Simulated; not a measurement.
# Ca2C2N4H4Cr2, a composed functional: a self-consistent calculation at fixed positions

Program: an electronic-structure code (development build), plane waves with its own PAW datasets. The cell is a stack of two films. It was generated, and needn't be a real material.

## Input

Lengths are in Å, energies in eV and positions fractional. Keys for the starting density, mixing and convergence are left out.

```yaml
crystal:
  lattice:
    - [3.247429, -0.003073, -0.000178]
    - [-0.949246, 2.998323, -0.003465]
    - [-0.000829, -0.017748, 15.147911]
  atoms:
    - { symbol: Ca, position: [0.402714, 0.182293, 0.118696] }
    - { symbol: Ca, position: [0.02587, 0.481693, 0.509303] }
    - { symbol: C, position: [0.738246, 0.854881, 0.309603] }
    - { symbol: C, position: [0.373287, 0.175523, 0.69766] }
    - { symbol: "N", position: [0.733611, 0.875125, 0.168155] }
    - { symbol: "N", position: [0.397212, 0.203759, 0.544428] }
    - { symbol: "N", position: [0.026851, 0.524454, 0.080465] }
    - { symbol: "N", position: [0.734189, 0.852964, 0.462278] }
    - { symbol: H, position: [0.893053, 0.992306, 0.851536] }
    - { symbol: H, position: [0.388696, 0.475325, 0.955527] }
    - { symbol: H, position: [0.390478, 0.514044, 0.859738] }
    - { symbol: H, position: [0.921851, 0.045895, 0.946186] }
    - { symbol: Cr, position: [0.903338, 0.488959, 0.812634] }
    - { symbol: Cr, position: [0.420968, 0.007826, 0.902613] }
kpoints:
  mp_grid: { grid: [6, 6, 2], shift: [0.0, 0.5, 0.0] }
magnetization:
  spin_polarized: false
scf:
  occupations: { method: fermi_dirac }
  lower_state_search: "off"
hamiltonian:
  pseudopotentials: { kind: paw }
  xc: { exchange: { b88: 0.81, rpbe: 0.19 }, correlation: lyp }
basis:
  ecutwfc: 420
```

## Result

- Free energy: -12494.7361 eV per cell, -892.4811 eV per atom (its zero depends on the PAW datasets)
- Energy extrapolated to zero smearing: -12494.5762 eV per cell
- Valence electrons: 80
- k-points at the start of the run: 36
- Spin: not polarised

Electrons near each atom are the smooth valence density's integral over a sphere (radii in Å: Ca 1.40, C 1.06, N 1.02, H 0.66, Cr 1.40). The spheres may overlap, only waves up to 11 Å⁻¹ are summed, and the values aren't ionic charges.

| Atom | Electrons |
|---|---|
| Ca 1 | 9.99 |
| Ca 2 | 10.23 |
| C 3 | 2.89 |
| C 4 | 3.04 |
| N 5 | 4.67 |
| N 6 | 4.74 |
| N 7 | 4.66 |
| N 8 | 4.65 |
| H 9 | 0.83 |
| H 10 | 0.69 |
| H 11 | 0.83 |
| H 12 | 0.70 |
| Cr 13 | 13.78 |
| Cr 14 | 14.20 |

Long-wave Fourier components of the smooth valence density, as its integral over the cell times exp(-iG·r), in electrons:

| h k l | d, Å | Re | Im |
|---|---|---|---|
| 0 0 1 | 15.148 | 11.5 | 10.3 |
| 0 0 2 | 7.574 | 8.66 | 6.15 |
| 0 0 3 | 5.049 | -32.1 | -0.09 |
| 0 0 4 | 3.787 | -7.94 | -6.25 |
| 1 0 0 | 3.095 | -1.29 | 1.19 |
| 1 0 -1 | 3.033 | -9.58 | -6.34 |
| 1 0 1 | 3.032 | -3.90 | -0.96 |
| 0 0 5 | 3.030 | -18.6 | 3.52 |
| 0 1 0 | 2.997 | 0.96 | -5.19 |
| 0 1 -1 | 2.942 | 1.41 | 3.98 |
| 0 1 1 | 2.939 | 10.4 | -7.84 |
| 1 0 -2 | 2.866 | 3.07 | -8.69 |
| 1 0 2 | 2.864 | -7.55 | -6.12 |
| 0 1 -2 | 2.789 | 8.58 | -3.75 |

This state isn't known to be the ground state.
